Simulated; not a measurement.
# Zr3Cd2, a composed functional: a self-consistent calculation at fixed positions

Program: an electronic-structure code (development build), plane waves with its own PAW datasets. The cell matches entry 2106134 of the Crystallography Open Database, at 0.993 times its volume per atom.

## Input

Lengths are in Å, energies in eV and positions fractional. Keys for the starting density, mixing and convergence are left out.

```yaml
crystal:
  lattice:
    - [7.841933, 0.0, 0.0]
    - [0.0, 6.505013, 0.0]
    - [0.0, 0.0, 5.287817]
  atoms:
    - { symbol: Zr, position: [0.5, 0.0, 0.0] }
    - { symbol: Cd, position: [0.5, 0.5, 0.5] }
    - { symbol: Zr, position: [0.0, 0.0, 0.5] }
    - { symbol: Cd, position: [0.5, 0.0, 0.5] }
    - { symbol: Zr, position: [0.0, 0.0, 0.0] }
kpoints:
  mp_grid: { grid: [3, 3, 4], shift: [0.0, 0.5, 0.5] }
magnetization:
  spin_polarized: false
scf:
  occupations: { method: gaussian, width: 0.0594 }
  lower_state_search: "off"
hamiltonian:
  pseudopotentials: { kind: paw }
  xc:
    exchange: { pbe: { weight: 1.0, kappa: 1.001, mu: 0.1479 } }
    correlation: { pbe: { weight: 1.0, beta: 0.0826 } }
basis:
  ecutwfc: 420
```

## Result

- Free energy: -28775.0133 eV per cell, -5755.0027 eV per atom (its zero depends on the PAW datasets)
- Energy extrapolated to zero smearing: -28775.0036 eV per cell
- Valence electrons: 76
- k-points at the start of the run: 8
- Spin: not polarised

Electrons near each atom are the smooth valence density's integral over a sphere (radii in Å: Zr 1.40, Cd 1.40). The spheres may overlap, only waves up to 11 Å⁻¹ are summed, and the values aren't ionic charges.

| Atom | Electrons |
|---|---|
| Zr 1 | 9.83 |
| Cd 2 | 18.49 |
| Zr 3 | 10.05 |
| Cd 4 | 18.87 |
| Zr 5 | 10.02 |

Long-wave Fourier components of the smooth valence density, as its integral over the cell times exp(-iG·r), in electrons:

| h k l | d, Å | Re | Im |
|---|---|---|---|
| 1 0 0 | 7.842 | -26.8 | 0.00 |
| 0 1 0 | 6.505 | 30.2 | 0.00 |
| 0 0 1 | 5.288 | -25.5 | 0.00 |
| 1 1 0 | 5.007 | 9.00 | 0.00 |
| 1 -1 0 | 5.007 | 9.00 | 0.00 |
| 1 0 1 | 4.384 | 24.6 | 0.00 |
| 1 0 -1 | 4.384 | 24.6 | 0.00 |
| 0 1 1 | 4.103 | 7.69 | 0.00 |
| 0 1 -1 | 4.103 | 7.69 | 0.00 |
| 2 0 0 | 3.921 | 53.5 | 0.00 |
| 1 1 1 | 3.636 | -6.98 | 0.00 |
| 1 1 -1 | 3.636 | -6.98 | 0.00 |
| 1 -1 1 | 3.636 | -6.98 | 0.00 |
| 1 -1 -1 | 3.636 | -6.98 | 0.00 |

This state isn't known to be the ground state.
